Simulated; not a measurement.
# Cd2Tb, a composed functional: a self-consistent calculation at fixed positions

Program: an electronic-structure code (development build), plane waves with its own PAW datasets. The cell is a known structure type with other elements put in, at an estimated volume. It was generated, and needn't be a real material.

## Input

Lengths are in Å, energies in eV and positions fractional. Keys for the starting density, mixing and convergence are left out.

```yaml
crystal:
  lattice:
    - [5.00658661, 0.0, 0.0]
    - [-2.5032928, 4.3358348, 0.0]
    - [0.0, 0.0, 3.42012489]
  atoms:
    - { symbol: Cd, position: [0.3333, 0.6667, 0.43] }
    - { symbol: Cd, position: [0.6667, 0.3333, 0.57] }
    - { symbol: Tb, position: [0.0, 0.0, 0.0] }
kpoints:
  mp_grid: { grid: [4, 4, 5], shift: [0.0, 0.0, 0.0] }
magnetization:
  spin_polarized: false
scf:
  occupations: { method: gaussian, width: 0.0485 }
  lower_state_search: "off"
hamiltonian:
  pseudopotentials: { kind: paw }
  xc:
    exchange: { pbe: { weight: 1.0, kappa: 1.043, mu: 0.2401 } }
    correlation: lyp
basis:
  ecutwfc: 420
```

## Result

- Free energy: -26505.2101 eV per cell, -8835.0700 eV per atom (its zero depends on the PAW datasets)
- Energy extrapolated to zero smearing: -26505.1943 eV per cell
- Valence electrons: 59
- k-points at the start of the run: 27
- Spin: not polarised

Electrons near each atom are the smooth valence density's integral over a sphere (radii in Å: Cd 1.40, Tb 1.40). The spheres may overlap, only waves up to 11 Å⁻¹ are summed, and the values aren't ionic charges.

| Atom | Electrons |
|---|---|
| Cd 1 | 18.84 |
| Cd 2 | 18.84 |
| Tb 3 | 16.89 |

Long-wave Fourier components of the smooth valence density, as its integral over the cell times exp(-iG·r), in electrons:

| h k l | d, Å | Re | Im |
|---|---|---|---|
| 0 1 0 | 4.336 | -1.78 | 0.00 |
| 1 0 0 | 4.336 | -1.78 | 0.00 |
| 1 -1 0 | 4.336 | -1.80 | 0.00 |
| 0 0 1 | 3.420 | -13.7 | 0.00 |
| 0 1 1 | 2.685 | 31.0 | 0.00 |
| 0 1 -1 | 2.685 | 12.7 | 0.00 |
| 1 0 1 | 2.685 | 12.7 | 0.00 |
| 1 0 -1 | 2.685 | 31.0 | 0.00 |
| 1 -1 1 | 2.685 | 31.0 | 0.00 |
| 1 -1 -1 | 2.685 | 12.7 | 0.00 |
| 1 1 0 | 2.503 | 33.3 | 0.00 |
| 1 -2 0 | 2.503 | 33.3 | 0.00 |
| 2 -1 0 | 2.503 | 33.3 | 0.00 |
| 0 2 0 | 2.168 | -1.48 | 0.00 |

A later search on this cell and these settings reached a state 63 meV per atom lower, so the state above isn't the ground state.
